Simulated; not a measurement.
# Zr4Pd12, PBE: a self-consistent calculation at fixed positions

Program: an electronic-structure code (development build), plane waves with its own PAW datasets. The cell matches entry 1523504 of the Crystallography Open Database, at 1.030 times its volume per atom.

## Input

Lengths are in Å, energies in eV and positions fractional. Keys for the starting density, mixing and convergence are left out.

```yaml
crystal:
  lattice:
    - [2.833641, 4.908006, 0.0]
    - [-2.833641, 4.908006, 0.0]
    - [0.0, 0.0, 9.325972]
  atoms:
    - { symbol: Zr, position: [0.0, 0.0, 0.0] }
    - { symbol: Zr, position: [0.0, 0.0, 0.5] }
    - { symbol: Zr, position: [0.3333, 0.3334, 0.25] }
    - { symbol: Zr, position: [0.6666, 0.6667, 0.75] }
    - { symbol: Pd, position: [0.833, 0.833, 0.25] }
    - { symbol: Pd, position: [0.167, 0.666, 0.75] }
    - { symbol: Pd, position: [0.334, 0.833, 0.25] }
    - { symbol: Pd, position: [0.167, 0.167, 0.75] }
    - { symbol: Pd, position: [0.833, 0.334, 0.25] }
    - { symbol: Pd, position: [0.666, 0.167, 0.75] }
    - { symbol: Pd, position: [0.5, 0.5, 0.0] }
    - { symbol: Pd, position: [0.5, 0.0, 0.5] }
    - { symbol: Pd, position: [0.0, 0.5, 0.0] }
    - { symbol: Pd, position: [0.5, 0.5, 0.5] }
    - { symbol: Pd, position: [0.5, 0.0, 0.0] }
    - { symbol: Pd, position: [0.0, 0.5, 0.5] }
kpoints:
  mp_grid: { grid: [4, 4, 2], shift: [0.0, 0.0, 0.5] }
magnetization:
  spin_polarized: false
scf:
  occupations: { method: fermi_dirac }
  lower_state_search: "off"
hamiltonian:
  pseudopotentials: { kind: paw }
  xc: pbe
basis:
  ecutwfc: 420
```

## Result

- Free energy: -100422.8627 eV per cell, -6276.4289 eV per atom (its zero depends on the PAW datasets)
- Energy extrapolated to zero smearing: -100422.8146 eV per cell
- Valence electrons: 264
- k-points at the start of the run: 7
- Spin: not polarised

Electrons near each atom are the smooth valence density's integral over a sphere (radii in Å: Zr 1.40, Pd 1.40). The spheres may overlap, only waves up to 11 Å⁻¹ are summed, and the values aren't ionic charges.

| Atom | Electrons |
|---|---|
| Zr 1 | 10.04 |
| Zr 2 | 10.04 |
| Zr 3 | 10.04 |
| Zr 4 | 10.04 |
| Pd 5 | 17.43 |
| Pd 6 | 17.43 |
| Pd 7 | 17.43 |
| Pd 8 | 17.43 |
| Pd 9 | 17.43 |
| Pd 10 | 17.43 |
| Pd 11 | 17.43 |
| Pd 12 | 17.42 |
| Pd 13 | 17.42 |
| Pd 14 | 17.43 |
| Pd 15 | 17.42 |
| Pd 16 | 17.42 |

Long-wave Fourier components of the smooth valence density, as its integral over the cell times exp(-iG·r), in electrons:

| h k l | d, Å | Re | Im |
|---|---|---|---|
| 0 1 0 | 4.908 | -6.45 | 0.00 |
| 1 0 0 | 4.908 | -6.45 | 0.00 |
| 1 1 0 | 4.908 | -6.45 | 0.00 |
| 0 1 1 | 4.343 | 11.0 | 0.00 |
| 0 1 -1 | 4.343 | -11.0 | 0.00 |
| 1 0 1 | 4.343 | 11.0 | 0.00 |
| 1 0 -1 | 4.343 | -11.0 | 0.00 |
| 1 1 1 | 4.343 | -11.0 | 0.00 |
| 1 1 -1 | 4.343 | 11.0 | 0.00 |
| 0 1 2 | 3.381 | -18.0 | 0.00 |
| 0 1 -2 | 3.381 | -18.0 | 0.00 |
| 1 0 2 | 3.381 | -18.0 | 0.00 |
| 1 0 -2 | 3.381 | -18.0 | 0.00 |
| 1 1 2 | 3.381 | -18.0 | 0.00 |

This state isn't known to be the ground state.
